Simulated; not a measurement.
# Tl5Sm, PBE: a self-consistent calculation at fixed positions

Program: an electronic-structure code (development build), plane waves with its own PAW datasets. The cell is a known structure type with other elements put in, at an estimated volume. It was generated, and needn't be a real material.

## Input

Lengths are in Å, energies in eV and positions fractional. Keys for the starting density, mixing and convergence are left out.

```yaml
crystal:
  lattice:
    - [6.456917, 0.0, 0.0]
    - [-3.228459, 5.591857, 0.0]
    - [0.0, 0.0, 5.14432]
  atoms:
    - { symbol: Tl, position: [0.5, 0.0, 0.5] }
    - { symbol: Tl, position: [0.5, 0.5, 0.5] }
    - { symbol: Tl, position: [0.0, 0.5, 0.5] }
    - { symbol: Sm, position: [0.0, 0.0, 0.0] }
    - { symbol: Tl, position: [0.3333, 0.6667, 0.0] }
    - { symbol: Tl, position: [0.6666, 0.3333, 0.0] }
kpoints:
  mp_grid: { grid: [3, 3, 4], shift: [0.0, 0.0, 0.5] }
magnetization:
  spin_polarized: false
scf:
  occupations: { method: gaussian, width: 0.0562 }
  lower_state_search: "off"
hamiltonian:
  pseudopotentials: { kind: paw }
  xc: pbe
basis:
  ecutwfc: 420
```

## Result

- Free energy: -65459.4908 eV per cell, -10909.9151 eV per atom (its zero depends on the PAW datasets)
- Energy extrapolated to zero smearing: -65459.4512 eV per cell
- Valence electrons: 81
- k-points at the start of the run: 8
- Spin: not polarised

Electrons near each atom are the smooth valence density's integral over a sphere (radii in Å: Tl 1.40, Sm 1.40). The spheres may overlap, only waves up to 11 Å⁻¹ are summed, and the values aren't ionic charges.

| Atom | Electrons |
|---|---|
| Tl 1 | 11.30 |
| Tl 2 | 11.30 |
| Tl 3 | 11.30 |
| Sm 4 | 13.58 |
| Tl 5 | 11.32 |
| Tl 6 | 11.32 |

Long-wave Fourier components of the smooth valence density, as its integral over the cell times exp(-iG·r), in electrons:

| h k l | d, Å | Re | Im |
|---|---|---|---|
| 0 1 0 | 5.592 | -8.42 | 0.00 |
| 1 0 0 | 5.592 | -8.42 | 0.00 |
| 1 -1 0 | 5.592 | -8.42 | 0.00 |
| 0 0 1 | 5.144 | 2.19 | 0.00 |
| 0 1 1 | 3.786 | 10.4 | 0.00 |
| 0 1 -1 | 3.786 | 10.4 | 0.00 |
| 1 0 1 | 3.786 | 10.4 | 0.00 |
| 1 0 -1 | 3.786 | 10.4 | 0.00 |
| 1 -1 1 | 3.786 | 10.4 | 0.00 |
| 1 -1 -1 | 3.786 | 10.4 | 0.00 |
| 1 1 0 | 3.228 | 16.6 | 0.00 |
| 1 -2 0 | 3.228 | 16.6 | 0.00 |
| 2 -1 0 | 3.228 | 16.6 | 0.01 |
| 0 2 0 | 2.796 | 20.8 | 0.00 |

A later search on this cell and these settings reached a state 6.5 meV per atom lower, so the state above isn't the ground state.
